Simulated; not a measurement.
# O3Sr2Cu, a composed functional: a self-consistent calculation at fixed positions

Program: an electronic-structure code (development build), plane waves with its own PAW datasets. The cell matches entry 1530992 of the Crystallography Open Database, at 1.032 times its volume per atom.

## Input

Lengths are in Å, energies in eV and positions fractional. Keys for the starting density, mixing and convergence are left out.

```yaml
crystal:
  lattice:
    - [-6.42454643, 1.97839634, 1.76989148]
    - [6.42454643, -1.97839634, 1.76989148]
    - [6.42454643, 1.97839634, -1.76989148]
  atoms:
    - { symbol: O, position: [0.0, 0.0, 0.0] }
    - { symbol: Sr, position: [0.5, 0.3521, 0.8521] }
    - { symbol: Sr, position: [0.5, 0.6479, 0.1479] }
    - { symbol: Cu, position: [0.5, 0.0, 0.5] }
    - { symbol: O, position: [0.5, 0.1547, 0.6547] }
    - { symbol: O, position: [0.5, 0.8453, 0.3453] }
kpoints:
  mp_grid: { grid: [7, 5, 5], shift: [0.0, 0.0, 0.0] }
magnetization:
  spin_polarized: false
scf:
  occupations: { method: fermi_dirac }
  lower_state_search: "off"
hamiltonian:
  pseudopotentials: { kind: paw }
  xc: { exchange: r2scan, correlation: pbe }
basis:
  ecutwfc: 500
```

## Result

- Free energy: -15451.8953 eV per cell, -2575.3159 eV per atom (its zero depends on the PAW datasets)
- Energy extrapolated to zero smearing: -15451.8826 eV per cell
- Valence electrons: 57
- k-points at the start of the run: 88
- Spin: not polarised

Electrons near each atom are the smooth valence density's integral over a sphere (radii in Å: O 0.95, Sr 1.40, Cu 1.40). The spheres may overlap, only waves up to 11 Å⁻¹ are summed, and the values aren't ionic charges.

| Atom | Electrons |
|---|---|
| O 1 | 5.70 |
| Sr 2 | 8.08 |
| Sr 3 | 8.08 |
| Cu 4 | 18.92 |
| O 5 | 5.67 |
| O 6 | 5.67 |

Long-wave Fourier components of the smooth valence density, as its integral over the cell times exp(-iG·r), in electrons:

| h k l | d, Å | Re | Im |
|---|---|---|---|
| 1 -1 -1 | 6.425 | 14.6 | 0.00 |
| 0 0 1 | 3.782 | -9.36 | 0.00 |
| 1 -1 0 | 3.782 | -9.36 | 0.00 |
| 0 1 0 | 3.413 | 19.3 | 0.00 |
| 1 0 -1 | 3.413 | 19.3 | 0.00 |
| 2 -2 -2 | 3.212 | 4.04 | 0.00 |
| 1 -1 -2 | 2.906 | -9.42 | 0.00 |
| 2 -2 -1 | 2.906 | -9.42 | 0.00 |
| 1 -2 -1 | 2.728 | 17.5 | 0.00 |
| 2 -1 -2 | 2.728 | 17.5 | 0.00 |
| 0 1 -1 | 2.638 | -25.7 | 0.00 |
| 1 0 0 | 2.638 | -25.7 | 0.00 |
| 0 1 1 | 2.440 | -4.33 | 0.00 |
| 1 0 -2 | 2.440 | -4.33 | 0.00 |

This state isn't known to be the ground state.
